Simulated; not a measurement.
# TiBi2, r2SCAN: a self-consistent calculation at fixed positions

Program: an electronic-structure code (development build), plane waves with its own PAW datasets. The cell is a known structure type with other elements put in, at an estimated volume. It was generated, and needn't be a real material.

## Input

Lengths are in Å, energies in eV and positions fractional. Keys for the starting density, mixing and convergence are left out.

```yaml
crystal:
  lattice:
    - [2.59238, 4.49013, 0.0]
    - [-2.59238, 4.49013, 0.0]
    - [0.0, 0.0, 3.06122]
  atoms:
    - { symbol: Ti, position: [0.0, 0.0, 0.0] }
    - { symbol: Bi, position: [0.3333, 0.3334, 0.5] }
    - { symbol: Bi, position: [0.6666, 0.6667, 0.5] }
kpoints:
  mp_grid: { grid: [4, 4, 6], shift: [0.0, 0.0, 0.0] }
magnetization:
  spin_polarized: false
scf:
  occupations: { method: cold, width: 0.1269 }
  lower_state_search: "off"
hamiltonian:
  pseudopotentials: { kind: paw }
  xc: r2scan
basis:
  ecutwfc: 500
```

## Result

- Free energy: -27324.7778 eV per cell, -9108.2593 eV per atom (its zero depends on the PAW datasets)
- Energy extrapolated to zero smearing: -27324.7755 eV per cell
- Valence electrons: 42
- k-points at the start of the run: 28
- Spin: not polarised

Electrons near each atom are the smooth valence density's integral over a sphere (radii in Å: Ti 1.40, Bi 1.40). The spheres may overlap, only waves up to 11 Å⁻¹ are summed, and the values aren't ionic charges.

| Atom | Electrons |
|---|---|
| Ti 1 | 10.56 |
| Bi 2 | 12.99 |
| Bi 3 | 12.99 |

Long-wave Fourier components of the smooth valence density, as the integral over the cell of the density times exp(-iG·r), in electrons:

| h k l | d, Å | Re | Im |
|---|---|---|---|
| 0 1 0 | 4.490 | -1.64 | 0.00 |
| 1 0 0 | 4.490 | -1.64 | 0.00 |
| 1 1 0 | 4.490 | -1.63 | 0.00 |
| 0 0 1 | 3.061 | -8.90 | 0.00 |
| 1 -1 0 | 2.592 | 19.7 | 0.01 |
| 1 2 0 | 2.592 | 19.7 | 0.00 |
| 2 1 0 | 2.592 | 19.7 | 0.00 |
| 0 1 1 | 2.529 | 12.6 | 0.00 |
| 0 1 -1 | 2.529 | 12.6 | 0.00 |
| 1 0 1 | 2.529 | 12.6 | 0.00 |
| 1 0 -1 | 2.529 | 12.6 | 0.00 |
| 1 1 1 | 2.529 | 12.6 | 0.00 |
| 1 1 -1 | 2.529 | 12.6 | 0.00 |
| 0 2 0 | 2.245 | 0.18 | 0.00 |

This state isn't known to be the ground state.
